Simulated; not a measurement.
# Cl4PdK2, a composed functional: a self-consistent calculation at fixed positions

Program: an electronic-structure code (development build), plane waves with its own PAW datasets. The cell is a known structure type with other elements put in, then strained and with its atoms displaced. It was generated, and needn't be a real material.

## Input

Lengths are in Å, energies in eV and positions fractional. Keys for the starting density, mixing and convergence are left out.

```yaml
crystal:
  lattice:
    - [6.979744, -0.035742, 0.014329]
    - [-0.035742, 6.988709, 0.295452]
    - [0.008334, 0.171832, 3.989278]
  atoms:
    - { symbol: Cl, position: [0.246521, 0.236887, 0.035501] }
    - { symbol: Cl, position: [0.776963, 0.202635, 0.017792] }
    - { symbol: Cl, position: [0.779712, 0.785069, 0.03844] }
    - { symbol: Cl, position: [0.229271, 0.774717, 0.018026] }
    - { symbol: Pd, position: [0.000485, 0.029984, 0.999688] }
    - { symbol: K, position: [0.488838, 0.982625, 0.45662] }
    - { symbol: K, position: [0.004785, 0.477702, 0.495418] }
kpoints:
  mp_grid: { grid: [3, 3, 5], shift: [0.5, 0.5, 0.0] }
magnetization:
  spin_polarized: false
scf:
  occupations: { method: fermi_dirac }
  lower_state_search: "off"
hamiltonian:
  pseudopotentials: { kind: paw }
  xc:
    exchange: { pbe: { weight: 1.0, kappa: 0.668, mu: 0.2043 } }
    correlation: pbe
basis:
  ecutwfc: 420
```

## Result

- Free energy: -14332.2974 eV per cell, -2047.4711 eV per atom (its zero depends on the PAW datasets)
- Energy extrapolated to zero smearing: -14332.2973 eV per cell
- Valence electrons: 64
- k-points at the start of the run: 23
- Spin: not polarised

Electrons near each atom are the smooth valence density's integral over a sphere (radii in Å: Cl 1.28, Pd 1.40, K 1.40). The spheres may overlap, only waves up to 11 Å⁻¹ are summed, and the values aren't ionic charges.

| Atom | Electrons |
|---|---|
| Cl 1 | 6.30 |
| Cl 2 | 6.59 |
| Cl 3 | 6.26 |
| Cl 4 | 6.24 |
| Pd 5 | 17.83 |
| K 6 | 7.86 |
| K 7 | 7.83 |

Long-wave Fourier components of the smooth valence density, as its integral over the cell times exp(-iG·r), in electrons:

| h k l | d, Å | Re | Im |
|---|---|---|---|
| 1 0 0 | 6.979 | 19.6 | -1.01 |
| 0 1 0 | 6.969 | 20.8 | -3.19 |
| 1 -1 0 | 4.958 | 1.79 | 5.03 |
| 1 1 0 | 4.906 | 1.49 | -2.70 |
| 0 0 1 | 3.978 | 20.3 | -5.09 |
| 0 1 1 | 3.589 | 16.4 | -4.10 |
| 2 0 0 | 3.490 | 7.88 | 2.08 |
| 0 2 0 | 3.485 | 7.39 | -1.88 |
| 1 0 1 | 3.463 | 14.5 | 1.41 |
| 1 0 -1 | 3.449 | 14.6 | -0.64 |
| 0 1 -1 | 3.335 | 15.1 | -0.29 |
| 1 -1 -1 | 3.193 | 22.4 | 1.02 |
| 1 1 1 | 3.191 | 22.6 | 3.06 |
| 2 -1 0 | 3.134 | 8.60 | 3.75 |

This state isn't known to be the ground state.
